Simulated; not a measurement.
# YRb3F6, a composed functional: a self-consistent calculation at fixed positions

Program: an electronic-structure code (development build), plane waves with its own PAW datasets. The cell is a known structure type with other elements put in, then strained and with its atoms displaced. It was generated, and needn't be a real material.

## Input

Lengths are in Å, energies in eV and positions fractional. Keys for the starting density, mixing and convergence are left out.

```yaml
crystal:
  lattice:
    - [0.159873, 6.680194, -0.11287]
    - [6.873506, 0.159873, -0.023893]
    - [3.533647, 3.50014, -4.887415]
  atoms:
    - { symbol: "Y", position: [0.015389, 0.988628, 0.007813] }
    - { symbol: Rb, position: [0.49233, 0.519917, 0.99159] }
    - { symbol: F, position: [0.99794, 0.294753, 0.003347] }
    - { symbol: F, position: [0.30049, 0.000277, 0.999923] }
    - { symbol: F, position: [0.985131, 0.697094, 0.019093] }
    - { symbol: F, position: [0.708376, 0.001474, 0.992655] }
    - { symbol: F, position: [0.207634, 0.196607, 0.585913] }
    - { symbol: F, position: [0.79667, 0.804363, 0.413534] }
    - { symbol: Rb, position: [0.743674, 0.244454, 0.506766] }
    - { symbol: Rb, position: [0.282596, 0.778055, 0.483185] }
kpoints:
  mp_grid: { grid: [4, 3, 4], shift: [0.0, 0.5, 0.0] }
magnetization:
  spin_polarized: false
scf:
  occupations: { method: fermi_dirac }
  lower_state_search: "off"
hamiltonian:
  pseudopotentials: { kind: paw }
  xc:
    exchange: { pbe: { weight: 1.0, kappa: 1.056, mu: 0.1501 } }
    correlation: pbesol
basis:
  ecutwfc: 420
```

## Result

- Free energy: -18355.0375 eV per cell, -1835.5037 eV per atom (its zero depends on the PAW datasets)
- Energy extrapolated to zero smearing: -18355.0375 eV per cell
- Valence electrons: 80
- k-points at the start of the run: 26
- Spin: not polarised

Electrons near each atom are the smooth valence density's integral over a sphere (radii in Å: Y 1.40, Rb 1.40, F 0.96). The spheres may overlap, only waves up to 11 Å⁻¹ are summed, and the values aren't ionic charges.

| Atom | Electrons |
|---|---|
| Y 1 | 10.04 |
| Rb 2 | 7.43 |
| F 3 | 6.73 |
| F 4 | 6.81 |
| F 5 | 6.76 |
| F 6 | 6.74 |
| F 7 | 6.73 |
| F 8 | 6.76 |
| Rb 9 | 7.47 |
| Rb 10 | 7.46 |

Long-wave Fourier components of the smooth valence density, as its integral over the cell times exp(-iG·r), in electrons:

| h k l | d, Å | Re | Im |
|---|---|---|---|
| 0 1 1 | 5.608 | 13.9 | 1.09 |
| 0 1 0 | 5.577 | 16.9 | 1.08 |
| 1 0 1 | 5.572 | 15.0 | -2.10 |
| 1 0 0 | 5.402 | 13.2 | -0.15 |
| 1 1 1 | 4.902 | 6.82 | 0.65 |
| 0 0 1 | 4.817 | 16.5 | -1.07 |
| 1 -1 0 | 4.677 | 6.91 | -0.13 |
| 1 1 2 | 3.486 | 3.37 | -1.23 |
| 0 2 1 | 3.434 | 34.3 | -1.15 |
| 1 -1 1 | 3.388 | 3.06 | 0.25 |
| 1 1 0 | 3.388 | 3.10 | -1.99 |
| 2 0 1 | 3.336 | 33.7 | -1.57 |
| 1 -1 -1 | 3.323 | 3.92 | -0.47 |
| 1 2 2 | 2.981 | -8.95 | 0.18 |

This state isn't known to be the ground state.
